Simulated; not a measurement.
# Sm3NIn, r2SCAN: a self-consistent calculation at fixed positions

Program: an electronic-structure code (development build), plane waves with its own PAW datasets. The cell matches entry 1533892 of the Crystallography Open Database, at 1.042 times its volume per atom.

## Input

Lengths are in Å, energies in eV and positions fractional. Keys for the starting density, mixing and convergence are left out.

```yaml
crystal:
  lattice:
    - [4.97579015, 0.0, 0.0]
    - [0.0, 4.97579015, 0.0]
    - [0.0, 0.0, 4.97579015]
  atoms:
    - { symbol: Sm, position: [0.5, 0.5, 0.0] }
    - { symbol: Sm, position: [0.0, 0.5, 0.5] }
    - { symbol: Sm, position: [0.5, 0.0, 0.5] }
    - { symbol: "N", position: [0.5, 0.5, 0.5] }
    - { symbol: In, position: [0.0, 0.0, 0.0] }
kpoints:
  mp_grid: { grid: [4, 4, 4], shift: [0.0, 0.0, 0.0] }
magnetization:
  spin_polarized: false
scf:
  occupations: { method: fermi_dirac, width: 0.0859 }
hamiltonian:
  pseudopotentials: { kind: paw }
  xc: r2scan
basis:
  ecutwfc: 500
```

## Result

- Free energy: -30760.8980 eV per cell, -6152.1796 eV per atom (its zero depends on the PAW datasets)
- Energy extrapolated to zero smearing: -30760.6919 eV per cell
- Valence electrons: 66
- k-points at the start of the run: 36 (the crystal's symmetry wasn't imposed)
- Spin: not polarised

Electrons near each atom are the smooth valence density's integral over a sphere (radii in Å: Sm 1.40, N 1.02, In 1.40). The spheres may overlap, only waves up to 11 Å⁻¹ are summed, and the values aren't ionic charges.

| Atom | Electrons |
|---|---|
| Sm 1 | 13.73 |
| Sm 2 | 13.73 |
| Sm 3 | 13.73 |
| N 4 | 4.85 |
| In 5 | 11.52 |

Long-wave Fourier components of the smooth valence density, as its integral over the cell times exp(-iG·r), in electrons:

| h k l | d, Å | Re | Im |
|---|---|---|---|
| 0 0 1 | 4.976 | -6.25 | 0.00 |
| 0 1 0 | 4.976 | -6.25 | 0.00 |
| 1 0 0 | 4.976 | -6.25 | 0.00 |
| 0 1 1 | 3.518 | 2.64 | 0.00 |
| 0 1 -1 | 3.518 | 2.67 | 0.00 |
| 1 0 1 | 3.518 | 2.67 | 0.00 |
| 1 0 -1 | 3.518 | 2.64 | 0.00 |
| 1 1 0 | 3.518 | 2.64 | 0.00 |
| 1 -1 0 | 3.518 | 2.67 | 0.00 |
| 1 1 1 | 2.873 | 28.7 | 0.00 |
| 1 1 -1 | 2.873 | 28.7 | 0.00 |
| 1 -1 1 | 2.873 | 28.7 | 0.00 |
| 1 -1 -1 | 2.873 | 28.7 | 0.00 |
| 0 0 2 | 2.488 | 30.4 | 0.00 |

This state isn't known to be the ground state.
